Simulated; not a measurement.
# Lu4Si4Au4, a composed functional: a self-consistent calculation at fixed positions

Program: an electronic-structure code (development build), plane waves with its own PAW datasets. The cell is disordered. It was generated, and needn't be a real material.

## Input

Lengths are in Å, energies in eV and positions fractional. Keys for the starting density, mixing and convergence are left out.

```yaml
crystal:
  lattice:
    - [6.493553, 0.772317, -1.563057]
    - [-0.253889, 5.694106, 0.800836]
    - [0.611158, 0.367986, 5.989745]
  atoms:
    - { symbol: Lu, position: [0.23313, 0.288997, 0.955259] }
    - { symbol: Lu, position: [0.669077, 0.737712, 0.453681] }
    - { symbol: Lu, position: [0.66822, 0.062988, 0.981831] }
    - { symbol: Lu, position: [0.318139, 0.920506, 0.665851] }
    - { symbol: Si, position: [0.832433, 0.604273, 0.876952] }
    - { symbol: Si, position: [0.057552, 0.613618, 0.592896] }
    - { symbol: Si, position: [0.578302, 0.192977, 0.461732] }
    - { symbol: Si, position: [0.079804, 0.145064, 0.329872] }
    - { symbol: Au, position: [0.495962, 0.619836, 0.049585] }
    - { symbol: Au, position: [0.805205, 0.393327, 0.2358] }
    - { symbol: Au, position: [0.009646, 0.75634, 0.188228] }
    - { symbol: Au, position: [0.894536, 0.25993, 0.651575] }
kpoints:
  mp_grid: { grid: [3, 3, 3], shift: [0.5, 0.5, 0.5] }
magnetization:
  spin_polarized: false
scf:
  occupations: { method: fermi_dirac }
  lower_state_search: "off"
hamiltonian:
  pseudopotentials: { kind: paw }
  xc:
    exchange: { pbe: { weight: 1.0, kappa: 0.501, mu: 0.264 } }
    correlation: lda
basis:
  ecutwfc: 420
```

## Result

- Free energy: -115190.7556 eV per cell, -9599.2296 eV per atom (its zero depends on the PAW datasets)
- Energy extrapolated to zero smearing: -115190.6394 eV per cell
- Valence electrons: 192
- k-points at the start of the run: 14
- Spin: not polarised

Electrons near each atom are the smooth valence density's integral over a sphere (radii in Å: Lu 1.40, Si 1.40, Au 1.40). The spheres may overlap, only waves up to 11 Å⁻¹ are summed, and the values aren't ionic charges.

| Atom | Electrons |
|---|---|
| Lu 1 | 23.14 |
| Lu 2 | 23.26 |
| Lu 3 | 23.13 |
| Lu 4 | 23.28 |
| Si 5 | 3.93 |
| Si 6 | 3.94 |
| Si 7 | 3.76 |
| Si 8 | 3.86 |
| Au 9 | 18.24 |
| Au 10 | 18.83 |
| Au 11 | 18.21 |
| Au 12 | 18.45 |

Long-wave Fourier components of the smooth valence density, as the integral over the cell of the density times exp(-iG·r), in electrons:

| h k l | d, Å | Re | Im |
|---|---|---|---|
| 1 0 0 | 6.656 | -5.68 | 22.9 |
| 0 0 1 | 5.862 | 20.2 | -1.40 |
| 0 1 0 | 5.635 | 5.90 | 2.45 |
| 1 0 -1 | 4.730 | -38.7 | -3.87 |
| 0 1 1 | 4.543 | 14.4 | 1.46 |
| 1 1 0 | 4.445 | -15.0 | -29.1 |
| 1 -1 0 | 4.169 | -8.16 | 11.1 |
| 1 0 1 | 4.129 | 19.4 | -21.4 |
| 1 -1 -1 | 3.849 | 23.6 | 29.7 |
| 0 1 -1 | 3.708 | -23.5 | -50.1 |
| 1 1 1 | 3.663 | 14.7 | 36.1 |
| 1 1 -1 | 3.432 | -14.9 | 42.9 |
| 2 0 0 | 3.328 | -28.2 | -3.68 |
| 2 0 -1 | 3.080 | 17.9 | 2.98 |

This state isn't known to be the ground state.
